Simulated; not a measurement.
# Ca, PBE: a self-consistent calculation at fixed positions

Program: an electronic-structure code (development build), plane waves with its own PAW datasets. The cell is a known structure type with other elements put in, then strained and with its atoms displaced. It was generated, and needn't be a real material.

## Input

Lengths are in Å, energies in eV and positions fractional. Keys for the starting density, mixing and convergence are left out.

```yaml
crystal:
  lattice:
    - [-2.125011, 2.135977, 2.059985]
    - [2.094044, -2.128809, 2.021849]
    - [2.135821, 2.139618, -2.052817]
  atoms:
    - { symbol: Ca, position: [0.969269, 0.018708, 0.036339] }
kpoints:
  mp_grid: { grid: [6, 6, 6], shift: [0.0, 0.0, 0.0] }
magnetization:
  spin_polarized: false
scf:
  occupations: { method: fermi_dirac, width: 0.0939 }
  lower_state_search: "off"
hamiltonian:
  pseudopotentials: { kind: paw }
  xc: pbe
basis:
  ecutwfc: 420
```

## Result

- Free energy: -1816.8237 eV per cell, -1816.8237 eV per atom (its zero depends on the PAW datasets)
- Energy extrapolated to zero smearing: -1816.8025 eV per cell
- Valence electrons: 10
- k-points at the start of the run: 112
- Spin: not polarised

Electrons near each atom are the smooth valence density's integral over a sphere (radii in Å: Ca 1.40). The spheres may overlap, only waves up to 11 Å⁻¹ are summed, and the values aren't ionic charges.

| Atom | Electrons |
|---|---|
| Ca 1 | 8.40 |

Long-wave Fourier components of the smooth valence density, as its integral over the cell times exp(-iG·r), in electrons:

| h k l | d, Å | Re | Im |
|---|---|---|---|
| 0 0 1 | 3.015 | 5.40 | -1.26 |
| 1 -1 0 | 2.999 | 5.27 | 1.69 |
| 1 0 -1 | 2.959 | 5.01 | 2.24 |
| 1 0 0 | 2.957 | 5.38 | 1.05 |
| 0 1 -1 | 2.947 | 5.44 | 0.60 |
| 0 1 0 | 2.915 | 5.39 | -0.64 |
| 1 -1 1 | 2.138 | 4.00 | 0.33 |
| 1 -1 -1 | 2.115 | 3.40 | 2.03 |
| 1 1 -1 | 2.041 | 3.59 | 1.13 |
| 0 1 -2 | 1.734 | 2.66 | 0.94 |
| 2 -1 0 | 1.732 | 2.47 | 1.36 |
| 1 0 -2 | 1.730 | 2.24 | 1.70 |
| 1 0 1 | 1.729 | 2.80 | -0.10 |
| 2 -1 -1 | 1.726 | 2.08 | 1.87 |

This state isn't known to be the ground state.
